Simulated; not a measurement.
# Br3PbCs, PBE: a self-consistent calculation at fixed positions

Program: an electronic-structure code (development build), plane waves with its own PAW datasets. The cell is strained, with displaced atoms. It was generated, and needn't be a real material.

## Input

Lengths are in Å, energies in eV and positions fractional. Keys for the starting density, mixing and convergence are left out.

```yaml
crystal:
  lattice:
    - [5.923095, 0.049112, 0.051895]
    - [0.049112, 5.879534, -0.014433]
    - [0.051895, -0.014433, 5.830998]
  atoms:
    - { symbol: Br, position: [0.925018, 0.525363, 0.463916] }
    - { symbol: Br, position: [0.532696, 0.018764, 0.496206] }
    - { symbol: Br, position: [0.476972, 0.470971, 0.002987] }
    - { symbol: Pb, position: [0.516533, 0.465364, 0.566554] }
    - { symbol: Cs, position: [0.026182, 0.992664, 0.051459] }
kpoints:
  mp_grid: { grid: [3, 3, 3], shift: [0.0, 0.5, 0.0] }
magnetization:
  spin_polarized: false
scf:
  occupations: { method: fermi_dirac }
  lower_state_search: "off"
hamiltonian:
  pseudopotentials: { kind: paw }
  xc: pbe
basis:
  ecutwfc: 420
```

## Result

- Free energy: -25932.2479 eV per cell, -5186.4496 eV per atom (its zero depends on the PAW datasets)
- Energy extrapolated to zero smearing: -25932.2479 eV per cell
- Valence electrons: 44
- k-points at the start of the run: 14
- Spin: not polarised

Electrons near each atom are the smooth valence density's integral over a sphere (radii in Å: Br 1.40, Pb 1.40, Cs 1.40). The spheres may overlap, only waves up to 11 Å⁻¹ are summed, and the values aren't ionic charges.

| Atom | Electrons |
|---|---|
| Br 1 | 6.16 |
| Br 2 | 6.12 |
| Br 3 | 6.15 |
| Pb 4 | 12.10 |
| Cs 5 | 6.67 |

Long-wave Fourier components of the smooth valence density, as its integral over the cell times exp(-iG·r), in electrons:

| h k l | d, Å | Re | Im |
|---|---|---|---|
| 1 0 0 | 5.922 | -11.2 | 3.02 |
| 0 1 0 | 5.879 | -10.3 | -2.96 |
| 0 0 1 | 5.830 | -9.91 | 1.05 |
| 1 1 0 | 4.207 | 10.2 | 2.08 |
| 1 0 1 | 4.192 | 9.30 | -11.4 |
| 0 1 -1 | 4.150 | 7.65 | 5.54 |
| 1 -1 0 | 4.138 | 10.3 | -6.42 |
| 0 1 1 | 4.129 | 9.66 | -3.26 |
| 1 0 -1 | 4.118 | 9.47 | 0.95 |
| 1 1 1 | 3.426 | 5.25 | 2.73 |
| 1 -1 1 | 3.400 | 6.36 | 5.94 |
| 1 1 -1 | 3.397 | 6.65 | -3.20 |
| 1 -1 -1 | 3.349 | 5.51 | 0.48 |
| 2 0 0 | 2.961 | 16.9 | -0.36 |

This state isn't known to be the ground state.
